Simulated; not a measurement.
# ErSnPd2, PBE: a self-consistent calculation at fixed positions

Program: an electronic-structure code (development build), plane waves with its own PAW datasets. The cell matches entry 1524550 of the Crystallography Open Database, at 1.000 times its volume per atom.

## Input

Lengths are in Å, energies in eV and positions fractional. Keys for the starting density, mixing and convergence are left out.

```yaml
crystal:
  lattice:
    - [0.0, 3.34209, 3.34209]
    - [3.34209, 0.0, 3.34209]
    - [3.34209, 3.34209, 0.0]
  atoms:
    - { symbol: Er, position: [0.0, 0.0, 0.0] }
    - { symbol: Sn, position: [0.5, 0.5, 0.5] }
    - { symbol: Pd, position: [0.25, 0.25, 0.25] }
    - { symbol: Pd, position: [0.75, 0.75, 0.75] }
kpoints:
  mp_grid: { grid: [5, 5, 5], shift: [0.0, 0.0, 0.0] }
magnetization:
  spin_polarized: false
scf:
  occupations: { method: gaussian, width: 0.026 }
  lower_state_search: "off"
hamiltonian:
  pseudopotentials: { kind: paw }
  xc: pbe
basis:
  ecutwfc: 420
```

## Result

- Free energy: -32058.5603 eV per cell, -8014.6401 eV per atom (its zero depends on the PAW datasets)
- Energy extrapolated to zero smearing: -32058.5498 eV per cell
- Valence electrons: 72
- k-points at the start of the run: 10
- Spin: not polarised

Electrons near each atom are the smooth valence density's integral over a sphere (radii in Å: Er 1.40, Sn 1.40, Pd 1.40). The spheres may overlap, only waves up to 11 Å⁻¹ are summed, and the values aren't ionic charges.

| Atom | Electrons |
|---|---|
| Er 1 | 20.15 |
| Sn 2 | 12.31 |
| Pd 3 | 17.34 |
| Pd 4 | 17.34 |

Long-wave Fourier components of the smooth valence density, as its integral over the cell times exp(-iG·r), in electrons:

| h k l | d, Å | Re | Im |
|---|---|---|---|
| 1 1 1 | 3.859 | 6.92 | 0.00 |
| 0 0 1 | 3.859 | 6.92 | 0.00 |
| 0 1 0 | 3.859 | 6.92 | 0.00 |
| 1 0 0 | 3.859 | 6.92 | 0.00 |
| 0 1 1 | 3.342 | -0.83 | 0.00 |
| 1 0 1 | 3.342 | -0.83 | 0.00 |
| 1 1 0 | 3.342 | -0.83 | 0.00 |
| 0 1 -1 | 2.363 | 37.0 | 0.00 |
| 1 0 -1 | 2.363 | 37.0 | 0.00 |
| 1 1 2 | 2.363 | 37.0 | 0.00 |
| 1 2 1 | 2.363 | 37.0 | 0.00 |
| 1 -1 0 | 2.363 | 37.0 | 0.00 |
| 2 1 1 | 2.363 | 37.0 | 0.00 |
| 0 1 2 | 2.015 | 5.08 | 0.00 |

This state isn't known to be the ground state.
